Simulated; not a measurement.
# Hf8O16, PBE +U: a self-consistent calculation at fixed positions

Program: an electronic-structure code (development build), plane waves with its own PAW datasets. The cell is a crystal's, with a point defect. It was generated, and needn't be a real material.

## Input

Lengths are in Å, energies in eV and positions fractional. Keys for the starting density, mixing and convergence are left out.

```yaml
crystal:
  lattice:
    - [0.0, 5.04827114, 5.04827114]
    - [5.04827114, 0.0, 5.04827114]
    - [5.04827114, 5.04827114, 0.0]
  atoms:
    - { symbol: Hf, position: [0.004554477, 0.004554477, 0.004554477] }
    - { symbol: Hf, position: [0.004554477, 0.004554477, 0.48633657] }
    - { symbol: Hf, position: [0.004554477, 0.48633657, 0.004554477] }
    - { symbol: Hf, position: [0.0, 0.5, 0.5] }
    - { symbol: Hf, position: [0.48633657, 0.004554477, 0.004554477] }
    - { symbol: Hf, position: [0.5, 0.0, 0.5] }
    - { symbol: Hf, position: [0.5, 0.5, 0.0] }
    - { symbol: Hf, position: [0.5, 0.5, 0.5] }
    - { symbol: O, position: [0.125, 0.125, 0.125] }
    - { symbol: O, position: [0.125, 0.125, 0.625] }
    - { symbol: O, position: [0.125, 0.625, 0.125] }
    - { symbol: O, position: [0.125, 0.625, 0.625] }
    - { symbol: O, position: [0.625, 0.125, 0.125] }
    - { symbol: O, position: [0.625, 0.125, 0.625] }
    - { symbol: O, position: [0.625, 0.625, 0.125] }
    - { symbol: O, position: [0.625, 0.625, 0.625] }
    - { symbol: O, position: [0.375, 0.375, 0.375] }
    - { symbol: O, position: [0.375, 0.375, 0.875] }
    - { symbol: O, position: [0.375, 0.875, 0.375] }
    - { symbol: O, position: [0.375, 0.875, 0.875] }
    - { symbol: O, position: [0.875, 0.375, 0.375] }
    - { symbol: O, position: [0.875, 0.375, 0.875] }
    - { symbol: O, position: [0.875, 0.875, 0.375] }
    - { symbol: O, position: [0.875, 0.875, 0.875] }
kpoints:
  mp_grid: { grid: [3, 3, 3], shift: [0.0, 0.0, 0.0] }
magnetization:
  spin_polarized: true
  initial_magnetization: 1.0
scf:
  occupations: { method: gaussian, width: 0.0183 }
hamiltonian:
  pseudopotentials: { kind: paw }
  xc: pbe
  hubbard:
    projectors: all-electron-ortho-atomic
    sites: [{ species: O, l: p, u_eff: 7.88 }]
basis:
  ecutwfc: 420
total_charge: 1
```

## Result

- Free energy: -134856.3938 eV per cell, -5619.0164 eV per atom (its zero depends on the PAW datasets)
- Energy extrapolated to zero smearing: -134856.3938 eV per cell
- Valence electrons: 303
- k-points at the start of the run: 14 (the crystal's symmetry wasn't imposed)
- Spin: collinear

Electrons near each atom are the smooth valence density's integral over a sphere (radii in Å: Hf 1.40, O 0.95). The spheres may overlap, only waves up to 11 Å⁻¹ are summed, and the values aren't ionic charges. The spin moments are the program's own, from other spheres that don't overlap.

| Atom | Electrons | Spin moment, μB |
|---|---|---|
| Hf 1 | 23.99 | 0.00 |
| Hf 2 | 23.99 | 0.00 |
| Hf 3 | 23.99 | 0.00 |
| Hf 4 | 23.96 | 0.00 |
| Hf 5 | 23.99 | 0.00 |
| Hf 6 | 23.96 | 0.00 |
| Hf 7 | 23.96 | 0.00 |
| Hf 8 | 23.96 | 0.00 |
| O 9 | 6.00 | 0.02 |
| O 10 | 5.92 | 0.00 |
| O 11 | 5.90 | 0.08 |
| O 12 | 5.92 | 0.00 |
| O 13 | 5.92 | 0.00 |
| O 14 | 5.90 | 0.08 |
| O 15 | 5.92 | 0.00 |
| O 16 | 5.93 | 0.00 |
| O 17 | 5.93 | 0.01 |
| O 18 | 5.94 | 0.00 |
| O 19 | 5.94 | 0.00 |
| O 20 | 5.94 | 0.00 |
| O 21 | 5.94 | 0.00 |
| O 22 | 5.94 | 0.00 |
| O 23 | 5.94 | 0.00 |
| O 24 | 5.63 | 0.77 |

Long-wave Fourier components of the smooth valence density, as its integral over the cell times exp(-iG·r), in electrons:

| h k l | d, Å | Re | Im |
|---|---|---|---|
| 0 0 1 | 5.829 | -0.15 | -3.97 |
| 0 1 0 | 5.829 | -0.15 | -3.97 |
| 1 0 0 | 5.829 | -0.15 | -3.97 |
| 1 1 1 | 5.829 | 0.15 | -3.97 |
| 0 1 1 | 5.048 | 0.00 | -5.19 |
| 1 0 1 | 5.048 | 0.00 | -5.04 |
| 1 1 0 | 5.048 | 0.00 | -5.19 |
| 1 0 -1 | 3.570 | -0.16 | 0.00 |
| 1 2 1 | 3.570 | 0.16 | 0.00 |
| 0 1 2 | 3.044 | -0.07 | -1.18 |
| 0 2 1 | 3.044 | -0.07 | -1.18 |
| 1 0 2 | 3.044 | -0.15 | -1.10 |
| 1 1 -1 | 3.044 | 0.07 | -1.18 |
| 1 2 0 | 3.044 | -0.07 | -1.18 |

This state isn't known to be the ground state.
